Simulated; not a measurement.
# Na8O7Hg4, r2SCAN: a self-consistent calculation at fixed positions

Program: an electronic-structure code (development build), plane waves with its own PAW datasets. The cell is a crystal's, with a point defect. It was generated, and needn't be a real material.

## Input

Lengths are in Å, energies in eV and positions fractional. Keys for the starting density, mixing and convergence are left out.

```yaml
crystal:
  lattice:
    - [-0.123215, 6.718193, 0.120174]
    - [7.007695, -0.123215, 0.060446]
    - [1.662265, 1.531733, -6.509412]
  atoms:
    - { symbol: Na, position: [0.172348, 0.142114, 0.368931] }
    - { symbol: Na, position: [0.14681, 0.666557, 0.354027] }
    - { symbol: Na, position: [0.659107, 0.132352, 0.351158] }
    - { symbol: Na, position: [0.669463, 0.643239, 0.324817] }
    - { symbol: Na, position: [0.335545, 0.308948, 0.66764] }
    - { symbol: Na, position: [0.347057, 0.818727, 0.643676] }
    - { symbol: Na, position: [0.843347, 0.349482, 0.674453] }
    - { symbol: Na, position: [0.821849, 0.856303, 0.633893] }
    - { symbol: O, position: [0.080178, 0.081618, 0.673673] }
    - { symbol: O, position: [0.095849, 0.556182, 0.704447] }
    - { symbol: O, position: [0.568284, 0.059433, 0.724711] }
    - { symbol: O, position: [0.444166, 0.423325, 0.286153] }
    - { symbol: O, position: [0.429377, 0.919594, 0.301969] }
    - { symbol: O, position: [0.956026, 0.430127, 0.316835] }
    - { symbol: O, position: [0.935331, 0.936159, 0.303272] }
    - { symbol: Hg, position: [0.989014, 0.999319, 0.985154] }
    - { symbol: Hg, position: [0.967991, 0.509779, 0.040027] }
    - { symbol: Hg, position: [0.487367, 0.015605, 0.020361] }
    - { symbol: Hg, position: [0.501459, 0.477213, 0.021694] }
kpoints:
  mp_grid: { grid: [3, 3, 3], shift: [0.0, 0.0, 0.5] }
magnetization:
  spin_polarized: false
scf:
  occupations: { method: fermi_dirac }
  lower_state_search: "off"
hamiltonian:
  pseudopotentials: { kind: paw }
  xc: r2scan
total_charge: 2
basis:
  ecutwfc: 500
```

## Result

- Free energy: -71212.7630 eV per cell, -3748.0402 eV per atom (its zero depends on the PAW datasets)
- Energy extrapolated to zero smearing: -71212.6542 eV per cell
- Valence electrons: 192
- k-points at the start of the run: 14
- Spin: not polarised

Electrons near each atom are the smooth valence density's integral over a sphere (radii in Å: Na 1.40, O 0.95, Hg 1.40). The spheres may overlap, only waves up to 11 Å⁻¹ are summed, and the values aren't ionic charges.

| Atom | Electrons |
|---|---|
| Na 1 | 8.57 |
| Na 2 | 8.46 |
| Na 3 | 8.39 |
| Na 4 | 8.36 |
| Na 5 | 8.35 |
| Na 6 | 8.34 |
| Na 7 | 8.34 |
| Na 8 | 8.37 |
| O 9 | 5.58 |
| O 10 | 5.49 |
| O 11 | 5.61 |
| O 12 | 5.78 |
| O 13 | 5.71 |
| O 14 | 5.68 |
| O 15 | 5.56 |
| Hg 16 | 18.63 |
| Hg 17 | 18.84 |
| Hg 18 | 19.05 |
| Hg 19 | 19.06 |

Long-wave Fourier components of the smooth valence density, as its integral over the cell times exp(-iG·r), in electrons:

| h k l | d, Å | Re | Im |
|---|---|---|---|
| 0 1 0 | 6.797 | 7.61 | -5.56 |
| 1 0 0 | 6.559 | 4.35 | -0.11 |
| 0 0 1 | 6.551 | 19.9 | -12.4 |
| 0 1 1 | 5.415 | 1.04 | 6.37 |
| 1 0 1 | 5.231 | -0.87 | 11.6 |
| 1 -1 0 | 4.936 | -5.18 | -7.28 |
| 1 1 0 | 4.530 | -6.49 | 4.65 |
| 1 1 1 | 4.420 | -0.46 | 1.80 |
| 0 1 -1 | 4.234 | -10.4 | -11.7 |
| 1 0 -1 | 4.205 | -9.14 | 0.52 |
| 1 -1 -1 | 3.968 | 7.39 | -6.66 |
| 1 -1 1 | 3.917 | -3.71 | -9.82 |
| 0 2 0 | 3.399 | 54.6 | 1.16 |
| 0 2 1 | 3.367 | 41.2 | -12.4 |

This state isn't known to be the ground state.
